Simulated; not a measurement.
# Os2Bi2Ga2O4, PBEsol: a self-consistent calculation at fixed positions

Program: an electronic-structure code (development build), plane waves with its own PAW datasets. The cell is a known structure type with other elements put in, at an estimated volume. It was generated, and needn't be a real material.

## Input

Lengths are in Å, energies in eV and positions fractional. Keys for the starting density, mixing and convergence are left out.

```yaml
crystal:
  lattice:
    - [-5.096831, 0.0, 0.0]
    - [0.0, -5.04973, 0.0]
    - [2.548415, 0.0, 5.627166]
  atoms:
    - { symbol: Os, position: [0.385, 0.75, 0.77] }
    - { symbol: Os, position: [0.615, 0.25, 0.23] }
    - { symbol: Bi, position: [0.09, 0.75, 0.18] }
    - { symbol: Bi, position: [0.91, 0.25, 0.82] }
    - { symbol: Ga, position: [0.75, 0.75, 0.5] }
    - { symbol: Ga, position: [0.25, 0.25, 0.5] }
    - { symbol: O, position: [0.75, 0.0, 0.0] }
    - { symbol: O, position: [0.25, 0.5, 0.0] }
    - { symbol: O, position: [0.25, 0.0, 0.0] }
    - { symbol: O, position: [0.75, 0.5, 0.0] }
kpoints:
  mp_grid: { grid: [4, 4, 3], shift: [0.0, 0.0, 0.5] }
magnetization:
  spin_polarized: false
scf:
  occupations: { method: fermi_dirac }
  lower_state_search: "off"
hamiltonian:
  pseudopotentials: { kind: paw }
  xc: pbesol
basis:
  ecutwfc: 420
```

## Result

- Free energy: -56702.8333 eV per cell, -5670.2833 eV per atom (its zero depends on the PAW datasets)
- Energy extrapolated to zero smearing: -56702.6882 eV per cell
- Valence electrons: 112
- k-points at the start of the run: 21
- Spin: not polarised

Electrons near each atom are the smooth valence density's integral over a sphere (radii in Å: Os 1.40, Bi 1.40, Ga 1.40, O 0.95). The spheres may overlap, only waves up to 11 Å⁻¹ are summed, and the values aren't ionic charges.

| Atom | Electrons |
|---|---|
| Os 1 | 14.55 |
| Os 2 | 14.55 |
| Bi 3 | 13.31 |
| Bi 4 | 13.31 |
| Ga 5 | 11.83 |
| Ga 6 | 11.83 |
| O 7 | 5.79 |
| O 8 | 5.79 |
| O 9 | 5.79 |
| O 10 | 5.79 |

Long-wave Fourier components of the smooth valence density, as its integral over the cell times exp(-iG·r), in electrons:

| h k l | d, Å | Re | Im |
|---|---|---|---|
| 0 0 1 | 5.627 | 12.4 | 0.00 |
| 0 1 1 | 3.758 | -4.31 | 0.00 |
| 0 1 -1 | 3.758 | 4.31 | 0.00 |
| 1 1 0 | 3.418 | 3.77 | 0.00 |
| 1 1 -1 | 3.418 | -3.77 | 0.00 |
| 1 -1 0 | 3.418 | -3.77 | 0.00 |
| 1 -1 -1 | 3.418 | 3.77 | 0.00 |
| 1 0 1 | 3.021 | 8.27 | 0.00 |
| 1 0 -2 | 3.021 | 8.27 | 0.00 |
| 0 0 2 | 2.814 | 8.72 | 0.00 |
| 1 1 1 | 2.593 | 42.3 | 0.00 |
| 1 -1 1 | 2.593 | -42.3 | 0.00 |
| 1 1 -2 | 2.593 | -42.3 | 0.00 |
| 1 -1 -2 | 2.593 | 42.3 | 0.00 |

This state isn't known to be the ground state.
